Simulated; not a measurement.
# O4Sr2F2S2, a composed functional: a self-consistent calculation at fixed positions

Program: an electronic-structure code (development build), plane waves with its own PAW datasets. The cell is a known structure type with other elements put in, at an estimated volume. It was generated, and needn't be a real material.

## Input

Lengths are in Å, energies in eV and positions fractional. Keys for the starting density, mixing and convergence are left out.

```yaml
crystal:
  lattice:
    - [6.89198, 0.0, 0.0]
    - [0.0, 5.606044, 0.0]
    - [-1.404243, 0.0, 4.392137]
  atoms:
    - { symbol: O, position: [0.6891, 0.0363, 0.3323] }
    - { symbol: O, position: [0.3109, 0.5363, 0.6677] }
    - { symbol: O, position: [0.3109, 0.9637, 0.6677] }
    - { symbol: O, position: [0.6891, 0.4637, 0.3323] }
    - { symbol: Sr, position: [0.2894, 0.25, 0.1517] }
    - { symbol: Sr, position: [0.7106, 0.75, 0.8483] }
    - { symbol: F, position: [0.8814, 0.25, 0.7818] }
    - { symbol: F, position: [0.1186, 0.75, 0.2182] }
    - { symbol: S, position: [0.8278, 0.25, 0.4245] }
    - { symbol: S, position: [0.1722, 0.75, 0.5755] }
kpoints:
  mp_grid: { grid: [2, 2, 3], shift: [0, 0, 0] }
magnetization:
  spin_polarized: false
scf:
  occupations: { method: fermi_dirac }
hamiltonian:
  pseudopotentials: { kind: paw }
  xc: { exchange: pbe, correlation: pbe, exx: { coeff: 0.415 } }
basis:
  ecutwfc: 420
```

## Result

The hybrid ran on the mesh above. Its free energy and density were then corrected to a 3×3×4 mesh, by adding the change that a PBE run showed between the two meshes.

- Free energy: -12786.8888 eV per cell, -1278.6889 eV per atom (its zero depends on the PAW datasets)
- Valence electrons: 70
- k-points at the start of the run: 8
- Spin: not polarised

Electrons near each atom are the smooth valence density's integral over a sphere (radii in Å: O 0.95, Sr 1.40, F 0.96, S 1.32). The spheres may overlap, only waves up to 11 Å⁻¹ are summed, and the values aren't ionic charges.

| Atom | Electrons |
|---|---|
| O 1 | 5.95 |
| O 2 | 5.95 |
| O 3 | 5.95 |
| O 4 | 5.95 |
| Sr 5 | 7.91 |
| Sr 6 | 7.91 |
| F 7 | 6.90 |
| F 8 | 6.90 |
| S 9 | 8.23 |
| S 10 | 8.23 |

Long-wave Fourier components of the smooth valence density, as its integral over the cell times exp(-iG·r), in electrons:

| h k l | d, Å | Re | Im |
|---|---|---|---|
| 1 0 0 | 6.565 | 2.11 | 0.00 |
| 0 0 1 | 4.392 | -7.15 | 0.00 |
| 1 0 -1 | 4.306 | -1.11 | 0.00 |
| 1 1 0 | 4.263 | 6.91 | 0.00 |
| 1 -1 0 | 4.263 | -6.91 | 0.00 |
| 0 1 1 | 3.457 | -4.20 | 0.00 |
| 0 1 -1 | 3.457 | 4.20 | 0.00 |
| 1 1 -1 | 3.415 | -21.1 | 0.00 |
| 1 -1 -1 | 3.415 | 21.1 | 0.00 |
| 2 0 0 | 3.282 | -24.3 | 0.00 |
| 1 0 1 | 3.225 | 3.74 | 0.00 |
| 2 0 -1 | 3.125 | 20.1 | 0.00 |
| 2 1 0 | 2.833 | 15.6 | 0.00 |
| 2 -1 0 | 2.833 | -15.6 | 0.00 |

This state isn't known to be the ground state.
